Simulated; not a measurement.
# W2Cu2O8, PBE +U: a self-consistent calculation at fixed positions

Program: an electronic-structure code (development build), plane waves with its own PAW datasets. The cell matches entry 4000807 of the Crystallography Open Database, at 0.975 times its volume per atom.

## Input

Lengths are in Å, energies in eV and positions fractional. Keys for the starting density, mixing and convergence are left out.

```yaml
crystal:
  lattice:
    - [4.50316293, 0.0, 0.0]
    - [0.0151196, 5.41428505, 0.0]
    - [0.275613, -0.0438518, 4.9295258]
  atoms:
    - { symbol: W, position: [0.0, 0.1867, 0.25], spin: 1.0 }
    - { symbol: W, position: [0.0, 0.8133, 0.75], spin: 1.0 }
    - { symbol: Cu, position: [0.5, 0.6701, 0.25], spin: 1.0 }
    - { symbol: Cu, position: [0.5, 0.3299, 0.75], spin: 1.0 }
    - { symbol: O, position: [0.253, 0.397, 0.3852] }
    - { symbol: O, position: [0.747, 0.397, 0.1148] }
    - { symbol: O, position: [0.747, 0.603, 0.6148] }
    - { symbol: O, position: [0.253, 0.603, 0.8852] }
    - { symbol: O, position: [0.226, 0.897, 0.4263] }
    - { symbol: O, position: [0.774, 0.897, 0.0737] }
    - { symbol: O, position: [0.774, 0.103, 0.5737] }
    - { symbol: O, position: [0.226, 0.103, 0.9263] }
kpoints:
  mp_grid: { grid: [4, 4, 4], shift: [0.0, 0.0, 0.5] }
magnetization:
  spin_polarized: true
scf:
  occupations: { method: gaussian, width: 0.0535 }
hamiltonian:
  pseudopotentials: { kind: paw }
  xc: pbe
  hubbard:
    projectors: all-electron-ortho-atomic
    sites:
      - { species: Cu, l: d, u_eff: 3.61 }
      - { species: W, l: d, u_eff: 2.28 }
basis:
  ecutwfc: 420
```

## Result

- Free energy: -38551.0478 eV per cell, -3212.5873 eV per atom (its zero depends on the PAW datasets)
- Energy extrapolated to zero smearing: -38551.0478 eV per cell
- Valence electrons: 114
- k-points at the start of the run: 32 (the crystal's symmetry wasn't imposed)
- Spin: collinear
- Total spin moment of the cell: about 0.0 μB

Electrons near each atom are the smooth valence density's integral over a sphere (radii in Å: W 1.40, Cu 1.40, O 0.95). The spheres may overlap, only waves up to 11 Å⁻¹ are summed, and the values aren't ionic charges. The spin moments are the program's own, from other spheres that don't overlap.

| Atom | Electrons | Spin moment, μB |
|---|---|---|
| W 1 | 13.84 | 0.01 |
| W 2 | 13.84 | -0.01 |
| Cu 3 | 19.22 | 0.66 |
| Cu 4 | 19.22 | -0.66 |
| O 5 | 5.85 | 0.05 |
| O 6 | 5.85 | 0.05 |
| O 7 | 5.85 | -0.05 |
| O 8 | 5.85 | -0.05 |
| O 9 | 5.84 | 0.04 |
| O 10 | 5.84 | 0.04 |
| O 11 | 5.84 | -0.04 |
| O 12 | 5.84 | -0.04 |

Long-wave Fourier components of the smooth valence density, as its integral over the cell times exp(-iG·r), in electrons:

| h k l | d, Å | Re | Im |
|---|---|---|---|
| 0 1 0 | 5.414 | -8.05 | 0.00 |
| 1 0 0 | 4.496 | -10.4 | 0.00 |
| 0 1 -1 | 3.661 | -8.91 | 0.00 |
| 0 1 1 | 3.629 | 8.95 | 0.00 |
| 1 1 0 | 3.465 | 23.5 | 0.00 |
| 1 -1 0 | 3.453 | 23.5 | 0.00 |
| 1 -1 1 | 2.895 | 38.0 | 0.00 |
| 1 1 1 | 2.886 | -37.9 | 0.00 |
| 1 1 -1 | 2.786 | 34.3 | 0.00 |
| 1 -1 -1 | 2.766 | -34.2 | 0.00 |
| 0 2 0 | 2.707 | -14.6 | 0.00 |
| 0 0 2 | 2.465 | -26.0 | 0.00 |
| 0 2 -1 | 2.382 | 13.3 | 0.00 |
| 0 2 1 | 2.364 | -13.3 | 0.00 |

This state isn't known to be the ground state.
